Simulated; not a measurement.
# B2SeCu2, PBE: a self-consistent calculation at fixed positions

Program: an electronic-structure code (development build), plane waves with its own PAW datasets. The cell is a known structure type with other elements put in, then strained and with its atoms displaced. It was generated, and needn't be a real material.

## Input

Lengths are in Å, energies in eV and positions fractional. Keys for the starting density, mixing and convergence are left out.

```yaml
crystal:
  lattice:
    - [-0.006767, 3.772255, 0.012621]
    - [3.772955, -0.006767, -0.055554]
    - [1.95185, 1.867124, -4.67031]
  atoms:
    - { symbol: B, position: [0.403425, 0.392809, 0.226897] }
    - { symbol: B, position: [0.615323, 0.582848, 0.772191] }
    - { symbol: Se, position: [0.994036, 0.984552, 0.992996] }
    - { symbol: Cu, position: [0.772371, 0.281963, 0.508391] }
    - { symbol: Cu, position: [0.230272, 0.73634, 0.518946] }
kpoints:
  mp_grid: { grid: [5, 5, 4], shift: [0.5, 0.0, 0.5] }
magnetization:
  spin_polarized: false
scf:
  occupations: { method: fermi_dirac }
  lower_state_search: "off"
hamiltonian:
  pseudopotentials: { kind: paw }
  xc: pbe
basis:
  ecutwfc: 420
```

## Result

- Free energy: -19026.8600 eV per cell, -3805.3720 eV per atom (its zero depends on the PAW datasets)
- Energy extrapolated to zero smearing: -19026.8234 eV per cell
- Valence electrons: 60
- k-points at the start of the run: 50
- Spin: not polarised

Electrons near each atom are the smooth valence density's integral over a sphere (radii in Å: B 1.15, Se 1.40, Cu 1.40). The spheres may overlap, only waves up to 11 Å⁻¹ are summed, and the values aren't ionic charges.

| Atom | Electrons |
|---|---|
| B 1 | 2.43 |
| B 2 | 2.50 |
| Se 3 | 14.74 |
| Cu 4 | 18.72 |
| Cu 5 | 18.69 |

Long-wave Fourier components of the smooth valence density, as its integral over the cell times exp(-iG·r), in electrons:

| h k l | d, Å | Re | Im |
|---|---|---|---|
| 0 0 1 | 4.647 | -19.5 | 3.47 |
| 0 1 1 | 3.531 | 12.9 | 0.98 |
| 1 0 0 | 3.503 | 13.4 | 0.56 |
| 1 0 1 | 3.487 | 6.38 | 1.37 |
| 0 1 0 | 3.459 | 4.64 | 1.19 |
| 1 -1 0 | 2.672 | -15.4 | -2.25 |
| 1 1 1 | 2.663 | -14.4 | 5.87 |
| 0 1 2 | 2.429 | 8.10 | 2.26 |
| 1 0 -1 | 2.402 | 5.69 | -0.43 |
| 1 0 2 | 2.386 | 11.6 | 0.77 |
| 0 1 -1 | 2.360 | 14.2 | 0.68 |
| 1 -1 -1 | 2.342 | 34.1 | 2.50 |
| 1 1 2 | 2.326 | 32.6 | -3.85 |
| 0 0 2 | 2.324 | 32.5 | -3.54 |

This state isn't known to be the ground state.
